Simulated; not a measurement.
# CdBr2, PBE: a self-consistent calculation at fixed positions

Program: an electronic-structure code (development build), plane waves with its own PAW datasets. The system is an isolated atom, molecule or cluster in a periodic box.

## Input

Lengths are in Å, energies in eV and positions fractional. Keys for the starting density, mixing and convergence are left out.

```yaml
crystal:
  lattice:
    - [13.899502, 0.0, 0.0]
    - [0.0, 12.15215, 0.0]
    - [0.0, 0.0, 12.223989]
  atoms:
    - { symbol: Cd, position: [0.47741532, 0.423102142, 0.463260405] }
    - { symbol: Br, position: [0.36991258, 0.576897858, 0.579384391] }
    - { symbol: Br, position: [0.63008742, 0.555220956, 0.420615609] }
kpoints:
  mp_grid: { grid: [1, 1, 1], shift: [0.0, 0.0, 0.0] }
magnetization:
  spin_polarized: false
scf:
  occupations: { method: gaussian, width: 0.1166 }
  lower_state_search: "off"
hamiltonian:
  pseudopotentials: { kind: paw }
  xc: pbe
basis:
  ecutwfc: 420
```

## Result

- Free energy: -13820.8645 eV per cell, -4606.9548 eV per atom (its zero depends on the PAW datasets)
- Energy extrapolated to zero smearing: -13820.8645 eV per cell
- Valence electrons: 34
- k-points at the start of the run: 1
- Spin: not polarised

Electrons near each atom are the smooth valence density's integral over a sphere (radii in Å: Cd 1.40, Br 1.40). The spheres may overlap, only waves up to 11 Å⁻¹ are summed, and the values aren't ionic charges.

| Atom | Electrons |
|---|---|
| Cd 1 | 18.43 |
| Br 2 | 5.92 |
| Br 3 | 5.93 |

Long-wave Fourier components of the smooth valence density, as its integral over the cell times exp(-iG·r), in electrons:

| h k l | d, Å | Re | Im |
|---|---|---|---|
| 1 0 0 | 13.899 | -28.4 | -2.68 |
| 0 0 1 | 12.224 | -30.5 | -4.31 |
| 0 1 0 | 12.152 | -29.4 | -3.25 |
| 1 0 1 | 9.179 | 29.8 | 6.76 |
| 1 0 -1 | 9.179 | 21.8 | -1.62 |
| 1 1 0 | 9.149 | 24.0 | 6.91 |
| 1 -1 0 | 9.149 | 25.1 | -2.77 |
| 0 1 1 | 8.618 | 24.1 | 7.64 |
| 0 1 -1 | 8.618 | 28.7 | -0.15 |
| 1 1 1 | 7.324 | -23.0 | -8.86 |
| 1 1 -1 | 7.324 | -20.3 | -5.24 |
| 1 -1 1 | 7.324 | -28.5 | -2.63 |
| 1 -1 -1 | 7.324 | -17.4 | 8.69 |
| 2 0 0 | 6.950 | 16.5 | 4.97 |

This state isn't known to be the ground state.
